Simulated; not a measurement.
# Cs2ZnN2, a composed functional: a self-consistent calculation at fixed positions

Program: an electronic-structure code (development build), plane waves with its own PAW datasets. The cell is a known structure type with other elements put in, at an estimated volume. It was generated, and needn't be a real material.

## Input

Lengths are in Å, energies in eV and positions fractional. Keys for the starting density, mixing and convergence are left out.

```yaml
crystal:
  lattice:
    - [0.0, 4.201653, 0.0]
    - [4.201653, 0.0, 0.0]
    - [2.100826, 2.100826, -7.045787]
  atoms:
    - { symbol: Cs, position: [0.3409, 0.3409, 0.3182] }
    - { symbol: Cs, position: [0.6591, 0.6591, 0.6818] }
    - { symbol: Zn, position: [0.0, 0.0, 0.0] }
    - { symbol: "N", position: [0.1449, 0.1449, 0.7102] }
    - { symbol: "N", position: [0.8551, 0.8551, 0.2898] }
kpoints:
  mp_grid: { grid: [5, 5, 3], shift: [0.5, 0.5, 0.0] }
magnetization:
  spin_polarized: false
scf:
  occupations: { method: fermi_dirac, width: 0.0153 }
  lower_state_search: "off"
hamiltonian:
  pseudopotentials: { kind: paw }
  xc:
    exchange: { pbe: { weight: 1.0, kappa: 0.519, mu: 0.1564 } }
    correlation: pbe
basis:
  ecutwfc: 420
```

## Result

- Free energy: -15248.5327 eV per cell, -3049.7065 eV per atom (its zero depends on the PAW datasets)
- Energy extrapolated to zero smearing: -15248.5289 eV per cell
- Valence electrons: 40
- k-points at the start of the run: 24
- Spin: not polarised

Electrons near each atom are the smooth valence density's integral over a sphere (radii in Å: Cs 1.40, Zn 1.40, N 1.02). The spheres may overlap, only waves up to 11 Å⁻¹ are summed, and the values aren't ionic charges.

| Atom | Electrons |
|---|---|
| Cs 1 | 6.72 |
| Cs 2 | 6.72 |
| Zn 3 | 11.30 |
| N 4 | 4.46 |
| N 5 | 4.46 |

Long-wave Fourier components of the smooth valence density, as its integral over the cell times exp(-iG·r), in electrons:

| h k l | d, Å | Re | Im |
|---|---|---|---|
| 0 0 1 | 7.046 | 2.65 | 0.00 |
| 0 1 0 | 4.027 | 9.57 | 0.00 |
| 1 0 0 | 4.027 | 9.57 | 0.00 |
| 0 1 1 | 4.027 | 9.57 | 0.00 |
| 1 0 1 | 4.027 | 9.57 | 0.00 |
| 0 0 2 | 3.523 | -3.08 | 0.00 |
| 1 0 -1 | 3.132 | 8.55 | 0.00 |
| 0 1 2 | 3.132 | 8.55 | 0.00 |
| 0 1 -1 | 3.132 | 8.55 | 0.00 |
| 1 0 2 | 3.132 | 8.55 | 0.00 |
| 1 1 1 | 2.971 | 20.9 | 0.00 |
| 1 -1 0 | 2.971 | 20.9 | 0.00 |
| 1 1 0 | 2.738 | 4.44 | 0.00 |
| 1 1 2 | 2.738 | 4.44 | 0.00 |

This state isn't known to be the ground state.
